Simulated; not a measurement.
# HfSnNi, PBE0: a self-consistent calculation at fixed positions

Program: an electronic-structure code (development build), plane waves with its own PAW datasets. The cell is strained, with displaced atoms. It was generated, and needn't be a real material.

## Input

Lengths are in Å, energies in eV and positions fractional. Keys for the starting density, mixing and convergence are left out.

```yaml
crystal:
  lattice:
    - [-0.127522, 2.947141, 3.248731]
    - [3.234216, -0.092634, 3.213844]
    - [2.997613, 2.67565, 0.143969]
  atoms:
    - { symbol: Hf, position: [0.234414, 0.286523, 0.268376] }
    - { symbol: Sn, position: [0.965022, 0.055868, 0.020847] }
    - { symbol: Ni, position: [0.537565, 0.502112, 0.496104] }
kpoints:
  mp_grid: { grid: [3, 3, 4], shift: [0, 0, 0] }
magnetization:
  spin_polarized: false
scf:
  occupations: { method: methfessel_paxton, width: 0.015 }
hamiltonian:
  pseudopotentials: { kind: paw }
  xc: pbe0
basis:
  ecutwfc: 420
```

## Result

The hybrid ran on the mesh above. Its free energy and density were then corrected to a 5×5×6 mesh, by adding the change that a PBE run showed between the two meshes.

- Free energy: -27583.0449 eV per cell, -9194.3483 eV per atom (its zero depends on the PAW datasets)
- Valence electrons: 58
- k-points at the start of the run: 19
- Spin: not polarised

Electrons near each atom are the smooth valence density's integral over a sphere (radii in Å: Hf 1.40, Sn 1.40, Ni 1.38). The spheres may overlap, only waves up to 11 Å⁻¹ are summed, and the values aren't ionic charges.

| Atom | Electrons |
|---|---|
| Hf 1 | 24.28 |
| Sn 2 | 12.71 |
| Ni 3 | 17.76 |

Long-wave Fourier components of the smooth valence density, as the integral over the cell of the density times exp(-iG·r), in electrons:

| h k l | d, Å | Re | Im |
|---|---|---|---|
| 1 0 0 | 3.703 | -3.23 | -13.9 |
| 0 1 0 | 3.630 | -10.3 | -21.9 |
| 1 1 1 | 3.482 | -0.72 | 19.2 |
| 0 0 1 | 3.270 | -7.67 | -19.6 |
| 0 1 1 | 3.160 | 4.69 | 2.29 |
| 1 1 0 | 3.153 | 4.23 | -2.23 |
| 1 0 1 | 2.839 | 4.02 | -1.84 |
| 1 2 1 | 2.278 | 28.7 | -12.7 |
| 1 -1 0 | 2.253 | 29.4 | 5.17 |
| 1 0 -1 | 2.188 | 29.4 | 1.91 |
| 2 1 1 | 2.179 | 29.0 | -7.24 |
| 0 1 -1 | 2.047 | 28.4 | -3.00 |
| 1 1 2 | 1.994 | 26.4 | -8.38 |
| 0 2 1 | 1.967 | -0.48 | 6.25 |

This state isn't known to be the ground state. Spin polarisation was switched off, and a magnetic state may lie much lower.
